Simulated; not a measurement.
# Li6P2N8, RPBE: a self-consistent calculation at fixed positions

Program: an electronic-structure code (development build), plane waves with its own PAW datasets. The cell is a known structure type with other elements put in, then strained and with its atoms displaced. It was generated, and needn't be a real material.

## Input

Lengths are in Å, energies in eV and positions fractional. Keys for the starting density, mixing and convergence are left out.

```yaml
crystal:
  lattice:
    - [6.284864, -0.016208, -0.08435]
    - [-0.013887, 5.281439, 0.05714]
    - [-0.066975, 0.052952, 4.970141]
  atoms:
    - { symbol: Li, position: [0.248164, 0.332746, 0.987547] }
    - { symbol: Li, position: [0.252628, 0.669552, 0.484631] }
    - { symbol: Li, position: [0.75315, 0.33062, 0.988859] }
    - { symbol: Li, position: [0.747856, 0.671375, 0.487069] }
    - { symbol: Li, position: [0.49697, 0.847689, 0.989337] }
    - { symbol: Li, position: [0.001744, 0.156344, 0.486613] }
    - { symbol: P, position: [0.001825, 0.828433, 0.993633] }
    - { symbol: P, position: [0.50046, 0.177866, 0.502819] }
    - { symbol: "N", position: [0.205443, 0.688824, 0.900966] }
    - { symbol: "N", position: [0.289097, 0.311137, 0.393932] }
    - { symbol: "N", position: [0.793804, 0.690309, 0.894631] }
    - { symbol: "N", position: [0.711325, 0.313434, 0.394196] }
    - { symbol: "N", position: [0.99528, 0.108237, 0.902712] }
    - { symbol: "N", position: [0.500746, 0.894059, 0.405353] }
    - { symbol: "N", position: [0.49922, 0.180619, 0.819793] }
    - { symbol: "N", position: [0.000113, 0.819687, 0.310657] }
kpoints:
  mp_grid: { grid: [3, 4, 4], shift: [0.5, 0.5, 0.0] }
magnetization:
  spin_polarized: false
scf:
  occupations: { method: fermi_dirac, width: 0.0229 }
  lower_state_search: "off"
hamiltonian:
  pseudopotentials: { kind: paw }
  xc: rpbe
basis:
  ecutwfc: 420
```

## Result

- Free energy: -5832.0789 eV per cell, -364.5049 eV per atom (its zero depends on the PAW datasets)
- Energy extrapolated to zero smearing: -5832.0653 eV per cell
- Valence electrons: 68
- k-points at the start of the run: 24
- Spin: not polarised

Electrons near each atom are the smooth valence density's integral over a sphere (radii in Å: Li 1.40, P 1.39, N 1.02). The spheres may overlap, only waves up to 11 Å⁻¹ are summed, and the values aren't ionic charges.

| Atom | Electrons |
|---|---|
| Li 1 | 3.58 |
| Li 2 | 3.54 |
| Li 3 | 3.62 |
| Li 4 | 3.58 |
| Li 5 | 3.36 |
| Li 6 | 3.36 |
| P 7 | 8.95 |
| P 8 | 8.56 |
| N 9 | 4.98 |
| N 10 | 4.95 |
| N 11 | 4.96 |
| N 12 | 4.92 |
| N 13 | 5.01 |
| N 14 | 4.94 |
| N 15 | 4.99 |
| N 16 | 4.97 |

Long-wave Fourier components of the smooth valence density, as its integral over the cell times exp(-iG·r), in electrons:

| h k l | d, Å | Re | Im |
|---|---|---|---|
| 1 0 0 | 6.283 | 0.30 | 0.03 |
| 0 1 0 | 5.280 | 5.19 | -0.11 |
| 0 0 1 | 4.968 | 0.35 | -0.12 |
| 1 -1 0 | 4.052 | -0.14 | -7.20 |
| 1 1 0 | 4.033 | 0.01 | 7.34 |
| 1 0 -1 | 3.949 | 7.96 | 0.48 |
| 1 0 1 | 3.847 | 7.38 | -0.64 |
| 0 1 1 | 3.658 | 0.90 | 5.10 |
| 0 1 -1 | 3.580 | -0.62 | 4.62 |
| 1 -1 -1 | 3.193 | 1.45 | 0.28 |
| 2 0 0 | 3.142 | 1.64 | 0.22 |
| 1 1 -1 | 3.132 | 2.06 | 1.19 |
| 1 1 1 | 3.130 | 1.81 | -0.21 |
| 1 -1 1 | 3.089 | 1.50 | -0.74 |

This state isn't known to be the ground state.
